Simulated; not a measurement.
# K2Si8Au2, BLYP: a self-consistent calculation at fixed positions

Program: an electronic-structure code (development build), plane waves with its own PAW datasets. The cell is a known structure type with other elements put in, at an estimated volume. It was generated, and needn't be a real material.

## Input

Lengths are in Å, energies in eV and positions fractional. Keys for the starting density, mixing and convergence are left out.

```yaml
crystal:
  lattice:
    - [0.0, 6.427025, 0.0]
    - [6.427025, 0.0, 0.0]
    - [3.213512, 3.213512, -6.161832]
  atoms:
    - { symbol: K, position: [0.25, 0.25, 0.5] }
    - { symbol: K, position: [0.75, 0.75, 0.5] }
    - { symbol: Si, position: [0.781, 0.281, 0.762] }
    - { symbol: Si, position: [0.281, 0.457, 0.762] }
    - { symbol: Si, position: [0.457, 0.957, 0.762] }
    - { symbol: Si, position: [0.957, 0.781, 0.762] }
    - { symbol: Si, position: [0.719, 0.543, 0.238] }
    - { symbol: Si, position: [0.219, 0.719, 0.238] }
    - { symbol: Si, position: [0.043, 0.219, 0.238] }
    - { symbol: Si, position: [0.543, 0.043, 0.238] }
    - { symbol: Au, position: [0.5, 0.0, 0.0] }
    - { symbol: Au, position: [0.0, 0.5, 0.0] }
kpoints:
  mp_grid: { grid: [3, 3, 3], shift: [0.0, 0.0, 0.0] }
magnetization:
  spin_polarized: false
scf:
  occupations: { method: gaussian, width: 0.1351 }
  lower_state_search: "off"
hamiltonian:
  pseudopotentials: { kind: paw }
  xc: blyp
basis:
  ecutwfc: 420
```

## Result

- Free energy: -34533.1620 eV per cell, -2877.7635 eV per atom (its zero depends on the PAW datasets)
- Energy extrapolated to zero smearing: -34533.1226 eV per cell
- Valence electrons: 88
- k-points at the start of the run: 6
- Spin: not polarised

Electrons near each atom are the smooth valence density's integral over a sphere (radii in Å: K 1.40, Si 1.40, Au 1.40). The spheres may overlap, only waves up to 11 Å⁻¹ are summed, and the values aren't ionic charges.

| Atom | Electrons |
|---|---|
| K 1 | 8.13 |
| K 2 | 8.13 |
| Si 3 | 3.62 |
| Si 4 | 3.62 |
| Si 5 | 3.62 |
| Si 6 | 3.62 |
| Si 7 | 3.62 |
| Si 8 | 3.62 |
| Si 9 | 3.62 |
| Si 10 | 3.62 |
| Au 11 | 19.02 |
| Au 12 | 19.02 |

Long-wave Fourier components of the smooth valence density, as its integral over the cell times exp(-iG·r), in electrons:

| h k l | d, Å | Re | Im |
|---|---|---|---|
| 0 0 1 | 6.162 | 19.9 | 0.00 |
| 1 1 1 | 4.545 | -21.8 | 0.00 |
| 1 -1 0 | 4.545 | -21.8 | 0.00 |
| 1 1 0 | 3.657 | -39.2 | 0.00 |
| 1 1 2 | 3.657 | -39.2 | 0.00 |
| 1 -1 1 | 3.657 | -39.2 | 0.00 |
| 1 -1 -1 | 3.657 | -39.2 | 0.00 |
| 0 2 1 | 3.213 | 30.7 | 0.00 |
| 2 0 1 | 3.213 | 30.7 | 0.00 |
| 0 0 2 | 3.081 | 25.4 | 0.00 |
| 0 2 0 | 2.849 | 12.7 | 0.00 |
| 0 2 2 | 2.849 | 12.7 | 0.00 |
| 2 0 0 | 2.849 | 12.7 | 0.00 |
| 2 0 2 | 2.849 | 12.7 | 0.00 |

This state isn't known to be the ground state.
